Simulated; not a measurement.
# PdHgCl6Rb2, a composed functional: a self-consistent calculation at fixed positions

Program: an electronic-structure code (development build), plane waves with its own PAW datasets. The cell is a known structure type with other elements put in, at an estimated volume. It was generated, and needn't be a real material.

## Input

Lengths are in Å, energies in eV and positions fractional. Keys for the starting density, mixing and convergence are left out.

```yaml
crystal:
  lattice:
    - [0.0, 7.48042726, 0.0]
    - [7.48042726, 0.0, 0.0]
    - [3.74021312, 3.74021312, -5.47242794]
  atoms:
    - { symbol: Pd, position: [0.0, 0.0, 0.0] }
    - { symbol: Hg, position: [0.5, 0.5, 0.0] }
    - { symbol: Cl, position: [0.288, 0.288, 0.424] }
    - { symbol: Cl, position: [0.712, 0.712, 0.576] }
    - { symbol: Rb, position: [0.75, 0.25, 0.5] }
    - { symbol: Rb, position: [0.25, 0.75, 0.5] }
    - { symbol: Cl, position: [0.218, 0.218, 0.0] }
    - { symbol: Cl, position: [0.218, 0.782, 0.0] }
    - { symbol: Cl, position: [0.782, 0.782, 0.0] }
    - { symbol: Cl, position: [0.782, 0.218, 0.0] }
kpoints:
  mp_grid: { grid: [3, 3, 4], shift: [0.0, 0.0, 0.0] }
magnetization:
  spin_polarized: false
scf:
  occupations: { method: fermi_dirac }
  lower_state_search: "off"
hamiltonian:
  pseudopotentials: { kind: paw }
  xc: { exchange: r2scan, correlation: pbe }
basis:
  ecutwfc: 500
```

## Result

- Free energy: -33882.1956 eV per cell, -3388.2196 eV per atom (its zero depends on the PAW datasets)
- Energy extrapolated to zero smearing: -33882.1955 eV per cell
- Valence electrons: 98
- k-points at the start of the run: 14
- Spin: not polarised

Electrons near each atom are the smooth valence density's integral over a sphere (radii in Å: Pd 1.40, Hg 1.40, Cl 1.28, Rb 1.40). The spheres may overlap, only waves up to 11 Å⁻¹ are summed, and the values aren't ionic charges.

| Atom | Electrons |
|---|---|
| Pd 1 | 17.38 |
| Hg 2 | 18.56 |
| Cl 3 | 6.26 |
| Cl 4 | 6.26 |
| Rb 5 | 7.44 |
| Rb 6 | 7.44 |
| Cl 7 | 6.28 |
| Cl 8 | 6.28 |
| Cl 9 | 6.28 |
| Cl 10 | 6.28 |

Long-wave Fourier components of the smooth valence density, as its integral over the cell times exp(-iG·r), in electrons:

| h k l | d, Å | Re | Im |
|---|---|---|---|
| 0 1 0 | 6.176 | 0.46 | 0.00 |
| 1 0 0 | 6.176 | 0.46 | 0.00 |
| 0 1 1 | 6.176 | 0.46 | 0.00 |
| 1 0 1 | 6.176 | 0.46 | 0.00 |
| 0 0 1 | 5.472 | 31.9 | 0.00 |
| 1 1 1 | 5.290 | 31.1 | 0.00 |
| 1 -1 0 | 5.290 | 31.1 | 0.00 |
| 1 1 0 | 3.803 | 31.2 | 0.00 |
| 1 -1 1 | 3.803 | 31.2 | 0.00 |
| 1 -1 -1 | 3.803 | 31.2 | 0.00 |
| 1 1 2 | 3.803 | 31.2 | 0.00 |
| 0 2 1 | 3.740 | 30.6 | 0.00 |
| 2 0 1 | 3.740 | 30.6 | 0.00 |
| 0 1 -1 | 3.279 | 7.38 | 0.00 |

This state isn't known to be the ground state.
